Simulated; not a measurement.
# PbNiF6, PBE: a self-consistent calculation at fixed positions

Program: an electronic-structure code (development build), plane waves with its own PAW datasets. The cell is a slab in vacuum. It was generated, and needn't be a real material.

## Input

Lengths are in Å, energies in eV and positions fractional. Keys for the starting density, mixing and convergence are left out.

```yaml
crystal:
  lattice:
    - [5.089189, 0.0, 0.0]
    - [-0.120891, -7.515107, 0.0]
    - [0.0, 0.0, 13.613654]
  atoms:
    - { symbol: Pb, position: [0.580614, 0.118573, 0.165869] }
    - { symbol: Ni, position: [0.584122, 0.620413, 0.167366] }
    - { symbol: F, position: [0.754767, 0.664295, 0.046186] }
    - { symbol: F, position: [0.710807, 0.385392, 0.168908] }
    - { symbol: F, position: [0.267006, 0.534934, 0.09856] }
    - { symbol: F, position: [0.917517, 0.035367, 0.096426] }
    - { symbol: F, position: [0.437045, 0.860762, 0.166442] }
    - { symbol: F, position: [0.394907, 0.165365, 0.03522] }
kpoints:
  mp_grid: { grid: [4, 3, 1], shift: [0.0, 0.0, 0.0] }
magnetization:
  spin_polarized: false
scf:
  occupations: { method: fermi_dirac }
  lower_state_search: "off"
hamiltonian:
  pseudopotentials: { kind: paw }
  xc: pbe
basis:
  ecutwfc: 420
```

## Result

- Free energy: -22588.9188 eV per cell, -2823.6148 eV per atom (its zero depends on the PAW datasets)
- Energy extrapolated to zero smearing: -22588.7783 eV per cell
- Valence electrons: 74
- k-points at the start of the run: 7
- Spin: not polarised

Electrons near each atom are the smooth valence density's integral over a sphere (radii in Å: Pb 1.40, Ni 1.38, F 0.96). The spheres may overlap, only waves up to 11 Å⁻¹ are summed, and the values aren't ionic charges.

| Atom | Electrons |
|---|---|
| Pb 1 | 12.15 |
| Ni 2 | 17.57 |
| F 3 | 6.51 |
| F 4 | 6.68 |
| F 5 | 6.51 |
| F 6 | 6.61 |
| F 7 | 6.68 |
| F 8 | 6.61 |

Long-wave Fourier components of the smooth valence density, as its integral over the cell times exp(-iG·r), in electrons:

| h k l | d, Å | Re | Im |
|---|---|---|---|
| 0 0 1 | 13.614 | 47.5 | -50.1 |
| 0 1 0 | 7.515 | -4.04 | 3.94 |
| 0 0 2 | 6.807 | -4.52 | -55.5 |
| 0 1 1 | 6.579 | 2.11 | 5.83 |
| 0 1 -1 | 6.579 | -5.77 | -2.08 |
| 1 0 0 | 5.088 | -30.3 | 16.0 |
| 0 1 2 | 5.045 | 7.20 | 1.48 |
| 0 1 -2 | 5.045 | -1.60 | -6.72 |
| 1 0 1 | 4.766 | -2.20 | 31.9 |
| 1 0 -1 | 4.766 | -29.0 | -16.3 |
| 0 0 3 | 4.538 | -32.4 | -20.7 |
| 1 -1 0 | 4.245 | 6.83 | -0.66 |
| 1 1 0 | 4.182 | 1.33 | -7.76 |
| 1 0 2 | 4.076 | 23.9 | 14.8 |

This state isn't known to be the ground state.
